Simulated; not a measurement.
# O4Sb2, r2SCAN: a self-consistent calculation at fixed positions

Program: an electronic-structure code (development build), plane waves with its own PAW datasets. The system is an isolated atom, molecule or cluster in a periodic box.

## Input

Lengths are in Å, energies in eV and positions fractional. Keys for the starting density, mixing and convergence are left out.

```yaml
crystal:
  lattice:
    - [14.293483, 0.0, 0.0]
    - [0.0, 14.293483, 0.0]
    - [0.0, 0.0, 14.293483]
  atoms:
    - { symbol: O, position: [0.5, 0.5, 0.5] }
    - { symbol: Sb, position: [0.550296465, 0.396056095, 0.577555513] }
    - { symbol: Sb, position: [0.567788654, 0.545669029, 0.383472648] }
    - { symbol: O, position: [0.517492188, 0.441725124, 0.305917136] }
    - { symbol: O, position: [0.659934262, 0.472356789, 0.627784158] }
    - { symbol: O, position: [0.482507812, 0.441725124, 0.694082864] }
kpoints:
  mp_grid: { grid: [1, 1, 1], shift: [0.0, 0.0, 0.0] }
magnetization:
  spin_polarized: false
scf:
  occupations: { method: fermi_dirac, width: 0.0152 }
  lower_state_search: "off"
hamiltonian:
  pseudopotentials: { kind: paw }
  xc: r2scan
basis:
  ecutwfc: 500
```

## Result

- Free energy: -15260.9074 eV per cell, -2543.4846 eV per atom (its zero depends on the PAW datasets)
- Energy extrapolated to zero smearing: -15260.8873 eV per cell
- Valence electrons: 54
- k-points at the start of the run: 1
- Spin: not polarised

Electrons near each atom are the smooth valence density's integral over a sphere (radii in Å: O 0.95, Sb 1.40). The spheres may overlap, only waves up to 11 Å⁻¹ are summed, and the values aren't ionic charges.

| Atom | Electrons |
|---|---|
| O 1 | 5.67 |
| Sb 2 | 13.21 |
| Sb 3 | 13.04 |
| O 4 | 5.44 |
| O 5 | 5.38 |
| O 6 | 5.37 |

Long-wave Fourier components of the smooth valence density, as its integral over the cell times exp(-iG·r), in electrons:

| h k l | d, Å | Re | Im |
|---|---|---|---|
| 0 0 1 | 14.293 | -37.5 | 1.62 |
| 0 1 0 | 14.293 | -48.4 | -10.1 |
| 1 0 0 | 14.293 | -47.9 | 15.4 |
| 0 1 1 | 10.107 | 40.5 | 6.06 |
| 0 1 -1 | 10.107 | 26.3 | 7.29 |
| 1 0 1 | 10.107 | 32.5 | -11.5 |
| 1 0 -1 | 10.107 | 33.9 | -11.4 |
| 1 1 0 | 10.107 | 44.7 | -4.51 |
| 1 -1 0 | 10.107 | 41.0 | -23.1 |
| 1 1 1 | 8.252 | -36.8 | 5.71 |
| 1 1 -1 | 8.252 | -25.4 | 2.59 |
| 1 -1 1 | 8.252 | -21.1 | 13.1 |
| 1 -1 -1 | 8.252 | -34.5 | 19.6 |
| 0 0 2 | 7.147 | 5.30 | -3.70 |

This state isn't known to be the ground state.
